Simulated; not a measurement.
# Ni2Li2S4, r2SCAN +U: a self-consistent calculation at fixed positions

Program: an electronic-structure code (development build), plane waves with its own PAW datasets. The cell is a known structure type with other elements put in, at an estimated volume. It was generated, and needn't be a real material.

## Input

Lengths are in Å, energies in eV and positions fractional. Keys for the starting density, mixing and convergence are left out.

```yaml
crystal:
  lattice:
    - [0.8633518, -4.98193163, 2.8732615]
    - [7.39230382, -3.2447177, 0.0]
    - [6.52895202, -1.73721393, 2.8732615]
  atoms:
    - { symbol: Ni, position: [0.0, 0.0, 0.0] }
    - { symbol: Ni, position: [0.5, 0.5, 0.5] }
    - { symbol: Li, position: [0.0, 0.0, 0.5] }
    - { symbol: Li, position: [0.5, 0.5, 0.0] }
    - { symbol: S, position: [0.472, 0.0, 0.792] }
    - { symbol: S, position: [0.972, 0.5, 0.292] }
    - { symbol: S, position: [0.028, 0.5, 0.708] }
    - { symbol: S, position: [0.528, 0.0, 0.208] }
kpoints:
  mp_grid: { grid: [4, 5, 6], shift: [0.0, 0.5, 0.5] }
magnetization:
  spin_polarized: true
scf:
  occupations: { method: fermi_dirac, width: 0.0436 }
hamiltonian:
  pseudopotentials: { kind: paw }
  xc: r2scan
  hubbard:
    projectors: all-electron-ortho-atomic
    sites: [{ species: Ni, l: d, u: 6.69, j: 0.86 }]
basis:
  ecutwfc: 500
```

## Result

- Free energy: -15726.9387 eV per cell, -1965.8673 eV per atom (its zero depends on the PAW datasets)
- Energy extrapolated to zero smearing: -15726.9295 eV per cell
- Valence electrons: 66
- k-points at the start of the run: 60
- Spin: collinear
- Total spin moment of the cell: about 2.0 μB

Electrons near each atom are the smooth valence density's integral over a sphere (radii in Å: Ni 1.38, Li 1.40, S 1.32). The spheres may overlap, only waves up to 11 Å⁻¹ are summed, and the values aren't ionic charges. The spin moments are the program's own, from other spheres that don't overlap.

| Atom | Electrons | Spin moment, μB |
|---|---|---|
| Ni 1 | 17.74 | 1.50 |
| Ni 2 | 17.74 | 1.50 |
| Li 3 | 2.65 | 0.02 |
| Li 4 | 2.65 | 0.02 |
| S 5 | 5.44 | -0.19 |
| S 6 | 5.44 | -0.19 |
| S 7 | 5.44 | -0.19 |
| S 8 | 5.44 | -0.19 |

Long-wave Fourier components of the smooth valence density, as its integral over the cell times exp(-iG·r), in electrons:

| h k l | d, Å | Re | Im |
|---|---|---|---|
| 0 1 1 | 6.234 | 33.4 | 0.00 |
| 0 2 2 | 3.117 | 21.5 | 0.00 |
| 1 0 1 | 2.873 | 22.0 | 0.00 |
| 1 2 1 | 2.873 | 22.0 | 0.00 |
| 2 1 1 | 2.873 | 22.0 | 0.00 |
| 1 -1 0 | 2.777 | 20.4 | 0.00 |
| 1 1 0 | 2.777 | 20.4 | 0.00 |
| 2 2 2 | 2.777 | 20.4 | 0.00 |
| 1 3 2 | 2.469 | 34.0 | 0.00 |
| 1 1 2 | 2.469 | 34.0 | 0.00 |
| 2 0 0 | 2.469 | 34.0 | 0.00 |
| 1 -2 -1 | 2.296 | 17.6 | 0.00 |
| 1 0 -1 | 2.296 | 17.6 | 0.00 |
| 2 3 3 | 2.296 | 17.6 | 0.00 |

This state isn't known to be the ground state.
